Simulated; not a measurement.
# Hf2Pt2, PBE with spin-orbit coupling: a self-consistent calculation at fixed positions

Program: an electronic-structure code (development build), plane waves with its own PAW datasets. The cell is strained, with displaced atoms. It was generated, and needn't be a real material.

## Input

Lengths are in Å, energies in eV and positions fractional. Keys for the starting density, mixing and convergence are left out.

```yaml
crystal:
  lattice:
    - [6.498842, -0.124919, 0.184667]
    - [-0.06246, 3.123594, 0.021254]
    - [0.092334, 0.021254, 3.237231]
  atoms:
    - { symbol: Hf, position: [0.99638, 0.988993, 0.010769] }
    - { symbol: Hf, position: [0.501204, 0.001721, 0.987691] }
    - { symbol: Pt, position: [0.244343, 0.487242, 0.494421] }
    - { symbol: Pt, position: [0.744748, 0.497394, 0.501285] }
kpoints:
  mp_grid: { grid: [3, 6, 6], shift: [0.0, 0.5, 0.5] }
magnetization:
  noncollinear: true
  spin_orbit: true
scf:
  occupations: { method: methfessel_paxton, width: 0.0102 }
hamiltonian:
  pseudopotentials: { kind: paw_fr }
  xc: pbe
basis:
  ecutwfc: 420
```

## Result

- Free energy: -56598.2312 eV per cell, -14149.5578 eV per atom (its zero depends on the PAW datasets)
- Energy extrapolated to zero smearing: -56598.2312 eV per cell
- Valence electrons: 88
- k-points at the start of the run: 54
- Spin: spinor wavefunctions, with every site's spin moment under 0.01 μB

Electrons near each atom are the smooth valence density's integral over a sphere (radii in Å: Hf 1.40, Pt 1.40). The spheres may overlap, only waves up to 11 Å⁻¹ are summed, and the values aren't ionic charges.

| Atom | Electrons |
|---|---|
| Hf 1 | 24.27 |
| Hf 2 | 24.27 |
| Pt 3 | 17.31 |
| Pt 4 | 17.36 |

Long-wave Fourier components of the smooth valence density, as its integral over the cell times exp(-iG·r), in electrons:

| h k l | d, Å | Re | Im |
|---|---|---|---|
| 1 0 0 | 6.487 | 0.04 | 0.71 |
| 2 0 0 | 3.244 | 13.3 | -1.06 |
| 0 0 1 | 3.233 | 13.2 | -0.14 |
| 0 1 0 | 3.122 | 13.1 | -0.05 |
| 1 0 1 | 2.962 | -0.47 | -2.00 |
| 1 -1 0 | 2.858 | 0.62 | -0.84 |
| 1 0 -1 | 2.830 | 0.41 | 2.94 |
| 1 1 0 | 2.770 | -0.74 | 1.76 |
| 2 0 1 | 2.358 | 45.1 | 1.92 |
| 2 -1 0 | 2.295 | 43.8 | -0.07 |
| 0 1 1 | 2.263 | 43.0 | 1.89 |
| 0 1 -1 | 2.229 | 42.2 | 1.19 |
| 2 0 -1 | 2.227 | 42.2 | 1.11 |
| 2 1 0 | 2.206 | 41.6 | 2.93 |

This state isn't known to be the ground state.
